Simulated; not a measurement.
# Se8Sr4Ge2, a composed functional: a self-consistent calculation at fixed positions

Program: an electronic-structure code (development build), plane waves with its own PAW datasets. The cell is strained, with displaced atoms. It was generated, and needn't be a real material.

## Input

Lengths are in Å, energies in eV and positions fractional. Keys for the starting density, mixing and convergence are left out.

```yaml
crystal:
  lattice:
    - [-10.413239, 0.050343, -0.006421]
    - [0.028119, -5.315718, 3.73221]
    - [-0.023492, 5.293243, 3.700237]
  atoms:
    - { symbol: Se, position: [0.437673, 0.146389, 0.582923] }
    - { symbol: Se, position: [0.561417, 0.575542, 0.141431] }
    - { symbol: Se, position: [0.058575, 0.125406, 0.565432] }
    - { symbol: Se, position: [0.93569, 0.580963, 0.146603] }
    - { symbol: Sr, position: [0.744906, 0.372644, 0.751522] }
    - { symbol: Sr, position: [0.246517, 0.750426, 0.369042] }
    - { symbol: Se, position: [0.753972, 0.842361, 0.696831] }
    - { symbol: Se, position: [0.254145, 0.695616, 0.838084] }
    - { symbol: Ge, position: [0.744341, 0.762174, 0.306778] }
    - { symbol: Ge, position: [0.248308, 0.309505, 0.76787] }
    - { symbol: Se, position: [0.745497, 0.116259, 0.268003] }
    - { symbol: Se, position: [0.250428, 0.252011, 0.117276] }
    - { symbol: Sr, position: [0.000842, 0.998153, 0.001334] }
    - { symbol: Sr, position: [0.49612, 0.989067, 0.992636] }
kpoints:
  mp_grid: { grid: [2, 3, 3], shift: [0.0, 0.0, 0.0] }
magnetization:
  spin_polarized: false
scf:
  occupations: { method: fermi_dirac }
  lower_state_search: "off"
hamiltonian:
  pseudopotentials: { kind: paw }
  xc: { exchange: { rpw86: 0.24, slater: 0.76 }, correlation: pbesol }
basis:
  ecutwfc: 420
```

## Result

- Free energy: -65381.1194 eV per cell, -4670.0800 eV per atom (its zero depends on the PAW datasets)
- Energy extrapolated to zero smearing: -65381.1194 eV per cell
- Valence electrons: 196
- k-points at the start of the run: 10
- Spin: not polarised

Electrons near each atom are the smooth valence density's integral over a sphere (radii in Å: Se 1.40, Sr 1.40, Ge 1.40). The spheres may overlap, only waves up to 11 Å⁻¹ are summed, and the values aren't ionic charges.

| Atom | Electrons |
|---|---|
| Se 1 | 14.99 |
| Se 2 | 15.02 |
| Se 3 | 14.96 |
| Se 4 | 14.99 |
| Sr 5 | 7.99 |
| Sr 6 | 7.99 |
| Se 7 | 15.02 |
| Se 8 | 15.03 |
| Ge 9 | 13.16 |
| Ge 10 | 13.07 |
| Se 11 | 15.06 |
| Se 12 | 15.05 |
| Sr 13 | 8.00 |
| Sr 14 | 8.02 |

Long-wave Fourier components of the smooth valence density, as the integral over the cell of the density times exp(-iG·r), in electrons:

| h k l | d, Å | Re | Im |
|---|---|---|---|
| 1 0 0 | 10.413 | -0.88 | 0.17 |
| 0 1 0 | 6.104 | 13.8 | -2.84 |
| 0 0 1 | 6.070 | 11.4 | -4.79 |
| 0 1 -1 | 5.304 | -36.0 | 0.29 |
| 1 -1 0 | 5.281 | 28.5 | 5.65 |
| 1 0 1 | 5.254 | 25.5 | -9.86 |
| 1 1 0 | 5.251 | -24.9 | 7.63 |
| 1 0 -1 | 5.234 | -28.2 | -7.48 |
| 2 0 0 | 5.206 | -39.6 | -0.07 |
| 1 -1 1 | 4.745 | -4.96 | -0.55 |
| 1 1 -1 | 4.708 | 4.82 | -2.76 |
| 2 -1 0 | 3.974 | 4.10 | 8.05 |
| 2 0 1 | 3.961 | 0.04 | -8.50 |
| 2 1 0 | 3.949 | 3.31 | -9.29 |

This state isn't known to be the ground state.
